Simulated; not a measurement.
# Bi3O10V2Sr, PBE: a self-consistent calculation at fixed positions

Program: an electronic-structure code (development build), plane waves with its own PAW datasets. The cell is a known structure type with other elements put in, then strained and with its atoms displaced. It was generated, and needn't be a real material.

## Input

Lengths are in Å, energies in eV and positions fractional. Keys for the starting density, mixing and convergence are left out.

```yaml
crystal:
  lattice:
    - [7.301769, -0.016659, 0.014569]
    - [-2.27197, 4.715567, 5.253162]
    - [0.566129, -2.209565, 5.230852]
  atoms:
    - { symbol: Bi, position: [0.864492, 0.275873, 0.340602] }
    - { symbol: O, position: [0.318307, 0.762416, 0.588902] }
    - { symbol: Bi, position: [0.977233, 0.006965, 0.991671] }
    - { symbol: O, position: [0.899195, 0.610684, 0.912475] }
    - { symbol: O, position: [0.705524, 0.937989, 0.2041] }
    - { symbol: V, position: [0.071801, 0.611592, 0.67827] }
    - { symbol: O, position: [0.407831, 0.55851, 0.228599] }
    - { symbol: O, position: [0.55536, 0.236085, 0.512001] }
    - { symbol: O, position: [0.01311, 0.333503, 0.776945] }
    - { symbol: Sr, position: [0.450112, 0.946529, 0.924481] }
    - { symbol: O, position: [0.14088, 0.131014, 0.336248] }
    - { symbol: O, position: [0.977939, 0.653696, 0.345528] }
    - { symbol: V, position: [0.365962, 0.296143, 0.291722] }
    - { symbol: Bi, position: [0.625978, 0.654086, 0.619627] }
    - { symbol: O, position: [0.434409, 0.239245, 0.044134] }
    - { symbol: O, position: [0.736247, 0.99166, 0.672481] }
kpoints:
  mp_grid: { grid: [3, 3, 4], shift: [0.5, 0.5, 0.5] }
magnetization:
  spin_polarized: false
scf:
  occupations: { method: fermi_dirac }
  lower_state_search: "off"
hamiltonian:
  pseudopotentials: { kind: paw }
  xc: pbe
basis:
  ecutwfc: 420
```

## Result

- Free energy: -52235.5058 eV per cell, -3264.7191 eV per atom (its zero depends on the PAW datasets)
- Energy extrapolated to zero smearing: -52235.4069 eV per cell
- Valence electrons: 141
- k-points at the start of the run: 18
- Spin: not polarised

Electrons near each atom are the smooth valence density's integral over a sphere (radii in Å: Bi 1.40, O 0.95, V 1.40, Sr 1.40). The spheres may overlap, only waves up to 11 Å⁻¹ are summed, and the values aren't ionic charges.

| Atom | Electrons |
|---|---|
| Bi 1 | 12.64 |
| O 2 | 5.66 |
| Bi 3 | 12.74 |
| O 4 | 5.63 |
| O 5 | 5.63 |
| V 6 | 13.81 |
| O 7 | 5.61 |
| O 8 | 5.63 |
| O 9 | 5.66 |
| Sr 10 | 8.14 |
| O 11 | 5.73 |
| O 12 | 5.50 |
| V 13 | 14.36 |
| Bi 14 | 12.39 |
| O 15 | 5.68 |
| O 16 | 5.65 |

Long-wave Fourier components of the smooth valence density, as its integral over the cell times exp(-iG·r), in electrons:

| h k l | d, Å | Re | Im |
|---|---|---|---|
| 1 0 0 | 6.739 | 6.61 | 6.16 |
| 0 1 0 | 6.385 | -0.64 | -5.46 |
| 1 -1 0 | 5.851 | 2.27 | 5.05 |
| 0 1 1 | 5.239 | -9.20 | -5.32 |
| 0 0 1 | 5.134 | -9.57 | -3.72 |
| 1 0 1 | 4.672 | -0.31 | 3.54 |
| 1 -1 -1 | 4.254 | 11.8 | 15.1 |
| 1 1 1 | 4.027 | 3.78 | -5.14 |
| 1 1 0 | 3.956 | -7.28 | 9.10 |
| 1 0 -1 | 3.674 | 10.6 | -9.27 |
| 2 -1 0 | 3.582 | -24.5 | 1.06 |
| 1 -1 1 | 3.557 | 6.78 | -19.5 |
| 0 2 1 | 3.450 | 34.2 | 22.5 |
| 1 -2 0 | 3.421 | 10.7 | 19.7 |

This state isn't known to be the ground state.
